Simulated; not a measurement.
# Br2N2Hf2Ge2La2S2, a composed functional: a self-consistent calculation at fixed positions

Program: an electronic-structure code (development build), plane waves with its own PAW datasets. The cell is a stack of two films. It was generated, and needn't be a real material.

## Input

Lengths are in Å, energies in eV and positions fractional. Keys for the starting density, mixing and convergence are left out.

```yaml
crystal:
  lattice:
    - [3.771688, 0.100987, -0.034036]
    - [0.233181, 8.544496, -0.018334]
    - [-0.078569, -0.01833, 8.608827]
  atoms:
    - { symbol: Br, position: [0.717059, 0.138351, 0.10765] }
    - { symbol: Br, position: [0.231971, 0.459316, 0.349674] }
    - { symbol: "N", position: [0.729455, 0.760552, 0.115046] }
    - { symbol: "N", position: [0.248103, 0.827217, 0.34714] }
    - { symbol: Hf, position: [0.250469, 0.89854, 0.111233] }
    - { symbol: Hf, position: [0.736322, 0.699285, 0.348692] }
    - { symbol: Ge, position: [0.988905, 0.887178, 0.638449] }
    - { symbol: Ge, position: [0.496307, 0.891137, 0.867879] }
    - { symbol: La, position: [0.475286, 0.162005, 0.636737] }
    - { symbol: La, position: [0.973668, 0.622373, 0.874661] }
    - { symbol: S, position: [0.460304, 0.511515, 0.636715] }
    - { symbol: S, position: [0.989424, 0.269169, 0.870597] }
kpoints:
  mp_grid: { grid: [5, 2, 2], shift: [0.0, 0.5, 0.0] }
magnetization:
  spin_polarized: false
scf:
  occupations: { method: cold, width: 0.2679 }
  lower_state_search: "off"
hamiltonian:
  pseudopotentials: { kind: paw }
  xc: { exchange: { b88: 0.78, pbe: 0.22 }, correlation: vwn5 }
basis:
  ecutwfc: 420
```

## Result

- Free energy: -61314.0421 eV per cell, -5109.5035 eV per atom (its zero depends on the PAW datasets)
- Energy extrapolated to zero smearing: -61314.0671 eV per cell
- Valence electrons: 138
- k-points at the start of the run: 10
- Spin: not polarised

Electrons near each atom are the smooth valence density's integral over a sphere (radii in Å: Br 1.40, N 1.02, Hf 1.40, Ge 1.40, La 1.40, S 1.32). The spheres may overlap, only waves up to 11 Å⁻¹ are summed, and the values aren't ionic charges.

| Atom | Electrons |
|---|---|
| Br 1 | 6.18 |
| Br 2 | 6.21 |
| N 3 | 5.00 |
| N 4 | 4.91 |
| Hf 5 | 24.30 |
| Hf 6 | 24.06 |
| Ge 7 | 12.91 |
| Ge 8 | 13.34 |
| La 9 | 8.26 |
| La 10 | 8.31 |
| S 11 | 5.36 |
| S 12 | 5.33 |

Long-wave Fourier components of the smooth valence density, as its integral over the cell times exp(-iG·r), in electrons:

| h k l | d, Å | Re | Im |
|---|---|---|---|
| 0 0 1 | 8.608 | 7.71 | -9.71 |
| 0 1 0 | 8.535 | 24.9 | 50.9 |
| 0 1 -1 | 6.072 | -1.89 | -2.12 |
| 0 1 1 | 6.050 | 41.4 | 4.78 |
| 0 0 2 | 4.304 | -9.84 | -1.00 |
| 0 2 0 | 4.268 | -12.6 | 20.5 |
| 0 1 -2 | 3.848 | 16.3 | 24.0 |
| 0 1 2 | 3.837 | -8.31 | -35.8 |
| 0 2 -1 | 3.829 | 9.98 | 3.44 |
| 0 2 1 | 3.818 | 2.70 | 28.8 |
| 1 0 0 | 3.767 | -2.54 | -0.42 |
| 1 1 0 | 3.517 | -10.6 | -14.0 |
| 1 0 -1 | 3.474 | -4.97 | -16.0 |
| 1 0 1 | 3.429 | -1.33 | -12.6 |

This state isn't known to be the ground state.
